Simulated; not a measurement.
# F6Rb2KFe, PBE +U: a self-consistent calculation at fixed positions

Program: an electronic-structure code (development build), plane waves with its own PAW datasets. The cell is a known structure type with other elements put in, at an estimated volume. It was generated, and needn't be a real material.

## Input

Lengths are in Å, energies in eV and positions fractional. Keys for the starting density, mixing and convergence are left out.

```yaml
crystal:
  lattice:
    - [0.0, 4.361206, 4.361206]
    - [4.361206, 0.0, 4.361206]
    - [4.361206, 4.361206, 0.0]
  atoms:
    - { symbol: F, position: [0.78, 0.22, 0.22] }
    - { symbol: F, position: [0.22, 0.78, 0.22] }
    - { symbol: F, position: [0.22, 0.78, 0.78] }
    - { symbol: F, position: [0.78, 0.22, 0.78] }
    - { symbol: F, position: [0.22, 0.22, 0.78] }
    - { symbol: F, position: [0.78, 0.78, 0.22] }
    - { symbol: Rb, position: [0.25, 0.25, 0.25] }
    - { symbol: Rb, position: [0.75, 0.75, 0.75] }
    - { symbol: K, position: [0.5, 0.5, 0.5] }
    - { symbol: Fe, position: [0.0, 0.0, 0.0] }
kpoints:
  mp_grid: { grid: [4, 4, 4], shift: [0.0, 0.0, 0.0] }
magnetization:
  spin_polarized: true
  magnetic_field: 7.85
scf:
  occupations: { method: fermi_dirac }
hamiltonian:
  pseudopotentials: { kind: paw }
  xc: pbe
  hubbard:
    projectors: all-electron-ortho-atomic
    sites: [{ species: Fe, l: d, u_eff: 5.05 }]
basis:
  ecutwfc: 420
```

## Result

- Free energy: -17410.7265 eV per cell, -1741.0726 eV per atom (its zero depends on the PAW datasets)
- Energy extrapolated to zero smearing: -17410.7265 eV per cell
- Valence electrons: 85
- k-points at the start of the run: 36 (the crystal's symmetry wasn't imposed)
- Spin: collinear
- Total spin moment of the cell: about 5.0 μB

Electrons near each atom are the smooth valence density's integral over a sphere (radii in Å: F 0.96, Rb 1.40, K 1.40, Fe 1.40). The spheres may overlap, only waves up to 11 Å⁻¹ are summed, and the values aren't ionic charges. The spin moments are the program's own, from other spheres that don't overlap.

| Atom | Electrons | Spin moment, μB |
|---|---|---|
| F 1 | 6.74 | 0.09 |
| F 2 | 6.74 | 0.09 |
| F 3 | 6.74 | 0.09 |
| F 4 | 6.74 | 0.09 |
| F 5 | 6.74 | 0.09 |
| F 6 | 6.74 | 0.09 |
| Rb 7 | 7.46 | 0.00 |
| Rb 8 | 7.46 | 0.00 |
| K 9 | 7.99 | 0.01 |
| Fe 10 | 16.18 | 4.02 |

Eigenvalues of the Hubbard occupation matrices (spin up; spin down):

- Fe 10 3d: 0.99 0.99 1.00 1.00 1.00; 0.08 0.08 0.08 0.22 0.22

Long-wave Fourier components of the smooth valence density, as its integral over the cell times exp(-iG·r), in electrons:

| h k l | d, Å | Re | Im |
|---|---|---|---|
| 0 0 1 | 5.036 | 13.8 | 0.00 |
| 0 1 0 | 5.036 | 13.8 | 0.00 |
| 1 0 0 | 5.036 | 13.8 | 0.00 |
| 1 1 1 | 5.036 | 13.8 | 0.00 |
| 0 1 1 | 4.361 | 21.2 | 0.00 |
| 1 0 1 | 4.361 | 21.2 | 0.00 |
| 1 1 0 | 4.361 | 21.2 | 0.00 |
| 0 1 -1 | 3.084 | 15.4 | 0.00 |
| 1 0 -1 | 3.084 | 15.4 | 0.00 |
| 1 1 2 | 3.084 | 15.4 | 0.00 |
| 1 2 1 | 3.084 | 15.4 | 0.00 |
| 1 -1 0 | 3.084 | 15.4 | 0.00 |
| 2 1 1 | 3.084 | 15.4 | 0.00 |
| 0 1 2 | 2.630 | 4.13 | 0.00 |

This state isn't known to be the ground state.
